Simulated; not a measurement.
# Sr2Bi4Lu4, HSE06: a self-consistent calculation at fixed positions

Program: an electronic-structure code (development build), plane waves with its own PAW datasets. The cell is a known structure type with other elements put in, at an estimated volume. It was generated, and needn't be a real material.

## Input

Lengths are in Å, energies in eV and positions fractional. Keys for the starting density, mixing and convergence are left out.

```yaml
crystal:
  lattice:
    - [2.210482, 3.828666, 0.0]
    - [-2.210482, 3.828666, 0.0]
    - [0.0, 0.0, 19.232191]
  atoms:
    - { symbol: Sr, position: [0.0, 0.0, 0.5] }
    - { symbol: Sr, position: [0.0, 0.0, 0.0] }
    - { symbol: Bi, position: [0.6667, 0.6666, 0.32753] }
    - { symbol: Bi, position: [0.3334, 0.3333, 0.82753] }
    - { symbol: Bi, position: [0.6667, 0.6666, 0.17247] }
    - { symbol: Bi, position: [0.3333, 0.3333, 0.67247] }
    - { symbol: Lu, position: [0.3333, 0.3334, 0.39116] }
    - { symbol: Lu, position: [0.6666, 0.6667, 0.89116] }
    - { symbol: Lu, position: [0.3333, 0.3334, 0.10884] }
    - { symbol: Lu, position: [0.6667, 0.6667, 0.60884] }
kpoints:
  mp_grid: { grid: [3, 3, 1], shift: [0, 0, 0] }
magnetization:
  spin_polarized: false
scf:
  occupations: { method: gaussian, width: 0.0103 }
hamiltonian:
  pseudopotentials: { kind: paw }
  xc: hse06
basis:
  ecutwfc: 420
```

## Result

The hybrid ran on the mesh above. Its free energy and density were then corrected to a 5×5×1 mesh, by adding the change that a PBE run showed between the two meshes.

- Free energy: -115619.9226 eV per cell, -11561.9923 eV per atom (its zero depends on the PAW datasets)
- Valence electrons: 180
- k-points at the start of the run: 4
- Spin: not polarised

Electrons near each atom are the smooth valence density's integral over a sphere (radii in Å: Sr 1.40, Bi 1.40, Lu 1.40). The spheres may overlap, only waves up to 11 Å⁻¹ are summed, and the values aren't ionic charges.

| Atom | Electrons |
|---|---|
| Sr 1 | 8.13 |
| Sr 2 | 8.13 |
| Bi 3 | 13.12 |
| Bi 4 | 13.12 |
| Bi 5 | 13.12 |
| Bi 6 | 13.12 |
| Lu 7 | 22.97 |
| Lu 8 | 22.97 |
| Lu 9 | 22.97 |
| Lu 10 | 22.97 |

Long-wave Fourier components of the smooth valence density, as its integral over the cell times exp(-iG·r), in electrons:

| h k l | d, Å | Re | Im |
|---|---|---|---|
| 0 0 2 | 9.616 | 5.81 | 0.00 |
| 0 0 4 | 4.808 | -80.4 | 0.00 |
| 0 1 0 | 3.829 | -46.8 | 0.01 |
| 1 0 0 | 3.829 | -46.8 | 0.00 |
| 1 1 0 | 3.829 | -46.8 | 0.00 |
| 0 1 1 | 3.755 | -12.0 | 0.02 |
| 0 1 -1 | 3.755 | 12.0 | -0.02 |
| 1 0 1 | 3.755 | -12.0 | -0.01 |
| 1 0 -1 | 3.755 | 12.0 | 0.01 |
| 1 1 1 | 3.755 | 12.0 | -0.01 |
| 1 1 -1 | 3.755 | -12.0 | 0.01 |
| 0 1 2 | 3.557 | 13.6 | 0.01 |
| 0 1 -2 | 3.557 | 13.6 | 0.01 |
| 1 0 2 | 3.557 | 13.7 | -0.02 |

This state isn't known to be the ground state.
